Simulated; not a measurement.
# Cs2Ta2O6, a composed functional: a self-consistent calculation at fixed positions

Program: an electronic-structure code (development build), plane waves with its own PAW datasets. The cell is a known structure type with other elements put in, at an estimated volume. It was generated, and needn't be a real material.

## Input

Lengths are in Å, energies in eV and positions fractional. Keys for the starting density, mixing and convergence are left out.

```yaml
crystal:
  lattice:
    - [6.147111, 0.0, 0.0]
    - [-3.073555, 5.323564, 0.0]
    - [0.0, -3.549039, 5.479411]
  atoms:
    - { symbol: Cs, position: [0.2909, 0.5818, 0.8727] }
    - { symbol: Cs, position: [0.7909, 0.5818, 0.3727] }
    - { symbol: Ta, position: [0.0, 0.0, 0.0] }
    - { symbol: Ta, position: [0.5, 0.0, 0.5] }
    - { symbol: O, position: [0.1244, 0.4923, 0.2247] }
    - { symbol: O, position: [0.7324, 0.8568, 0.2247] }
    - { symbol: O, position: [0.3679, 0.1003, 0.2247] }
    - { symbol: O, position: [0.2324, 0.1003, 0.7247] }
    - { symbol: O, position: [0.8679, 0.4923, 0.7247] }
    - { symbol: O, position: [0.6244, 0.8568, 0.7247] }
kpoints:
  mp_grid: { grid: [4, 4, 4], shift: [0.0, 0.0, 0.0] }
magnetization:
  spin_polarized: false
scf:
  occupations: { method: fermi_dirac, width: 0.0412 }
  lower_state_search: "off"
hamiltonian:
  pseudopotentials: { kind: paw }
  xc: { exchange: { slater: 0.1, b88: 0.9 }, correlation: lda }
basis:
  ecutwfc: 420
```

## Result

- Free energy: -34939.2758 eV per cell, -3493.9276 eV per atom (its zero depends on the PAW datasets)
- Energy extrapolated to zero smearing: -34939.2758 eV per cell
- Valence electrons: 80
- k-points at the start of the run: 13
- Spin: not polarised

Electrons near each atom are the smooth valence density's integral over a sphere (radii in Å: Cs 1.40, Ta 1.40, O 0.95). The spheres may overlap, only waves up to 11 Å⁻¹ are summed, and the values aren't ionic charges.

| Atom | Electrons |
|---|---|
| Cs 1 | 6.93 |
| Cs 2 | 6.93 |
| Ta 3 | 10.43 |
| Ta 4 | 10.43 |
| O 5 | 5.54 |
| O 6 | 5.54 |
| O 7 | 5.54 |
| O 8 | 5.54 |
| O 9 | 5.54 |
| O 10 | 5.54 |

Long-wave Fourier components of the smooth valence density, as its integral over the cell times exp(-iG·r), in electrons:

| h k l | d, Å | Re | Im |
|---|---|---|---|
| 0 1 0 | 4.468 | 12.8 | 6.82 |
| 1 0 -1 | 4.468 | 12.8 | -6.82 |
| 1 -1 1 | 4.468 | 12.8 | 6.82 |
| 0 1 -2 | 3.253 | 13.0 | 6.13 |
| 1 -1 -1 | 3.253 | 13.0 | 6.13 |
| 1 0 1 | 3.253 | 13.0 | -6.13 |
| 1 -2 1 | 3.074 | 6.66 | 0.00 |
| 1 1 -1 | 3.074 | 6.66 | 0.00 |
| 2 -1 0 | 3.074 | 6.66 | 0.00 |
| 0 0 2 | 2.740 | -12.7 | -2.99 |
| 1 1 0 | 2.681 | -19.4 | -3.16 |
| 1 -2 0 | 2.681 | 19.4 | -3.16 |
| 1 1 -2 | 2.681 | 19.4 | -3.16 |
| 1 -2 2 | 2.681 | -19.4 | -3.16 |

This state isn't known to be the ground state.
